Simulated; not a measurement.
# Cu2Si2Sm2, PBE: a self-consistent calculation at fixed positions

Program: an electronic-structure code (development build), plane waves with its own PAW datasets. The cell matches entry 1542216 of the Crystallography Open Database, at 0.984 times its volume per atom.

## Input

Lengths are in Å, energies in eV and positions fractional. Keys for the starting density, mixing and convergence are left out.

```yaml
crystal:
  lattice:
    - [4.16310366, 0.0, 0.0]
    - [-2.08155183, 3.60535719, 0.0]
    - [0.0, 0.0, 7.62887502]
  atoms:
    - { symbol: Cu, position: [0.3333, 0.6667, 0.25], spin: 1.0 }
    - { symbol: Cu, position: [0.6666, 0.3333, 0.75], spin: -1.0 }
    - { symbol: Si, position: [0.3333, 0.6667, 0.75], spin: 0.0 }
    - { symbol: Si, position: [0.6666, 0.3333, 0.25], spin: 0.0 }
    - { symbol: Sm, position: [0.0, 0.0, 0.0], spin: 5.0 }
    - { symbol: Sm, position: [0.0, 0.0, 0.5], spin: -5.0 }
kpoints:
  mp_grid: { grid: [5, 5, 3], shift: [0.0, 0.0, 0.5] }
magnetization:
  spin_polarized: true
scf:
  occupations: { method: fermi_dirac }
hamiltonian:
  pseudopotentials: { kind: paw }
  xc: pbe
basis:
  ecutwfc: 420
```

## Result

- Free energy: -31014.0437 eV per cell, -5169.0073 eV per atom (its zero depends on the PAW datasets)
- Energy extrapolated to zero smearing: -31013.8019 eV per cell
- Valence electrons: 78
- k-points at the start of the run: 38
- Spin: collinear
- Total spin moment of the cell: about 0.0 μB

Electrons near each atom are the smooth valence density's integral over a sphere (radii in Å: Cu 1.40, Si 1.40, Sm 1.40). The spheres may overlap, only waves up to 11 Å⁻¹ are summed, and the values aren't ionic charges. The spin moments are the program's own, from other spheres that don't overlap.

| Atom | Electrons | Spin moment, μB |
|---|---|---|
| Cu 1 | 18.75 | 0.00 |
| Cu 2 | 18.75 | 0.00 |
| Si 3 | 3.46 | 0.00 |
| Si 4 | 3.46 | 0.00 |
| Sm 5 | 13.80 | 5.46 |
| Sm 6 | 13.80 | -5.46 |

Long-wave Fourier components of the smooth valence density, as its integral over the cell times exp(-iG·r), in electrons:

| h k l | d, Å | Re | Im |
|---|---|---|---|
| 0 0 2 | 3.814 | -14.4 | 0.00 |
| 0 1 0 | 3.605 | 2.99 | 0.00 |
| 1 0 0 | 3.605 | 2.98 | -0.01 |
| 1 -1 0 | 3.605 | 2.98 | -0.01 |
| 0 1 1 | 3.260 | 23.7 | 0.00 |
| 0 1 -1 | 3.260 | -23.7 | 0.00 |
| 1 0 1 | 3.260 | -23.7 | -0.01 |
| 1 0 -1 | 3.260 | 23.7 | 0.01 |
| 1 -1 1 | 3.260 | 23.7 | 0.01 |
| 1 -1 -1 | 3.260 | -23.7 | -0.01 |
| 0 1 2 | 2.620 | 29.3 | 0.00 |
| 0 1 -2 | 2.620 | 29.3 | 0.00 |
| 1 0 2 | 2.620 | 29.3 | 0.00 |
| 1 0 -2 | 2.620 | 29.3 | 0.00 |

This state isn't known to be the ground state. An open f shell has many self-consistent states, and a run often ends in a higher one.
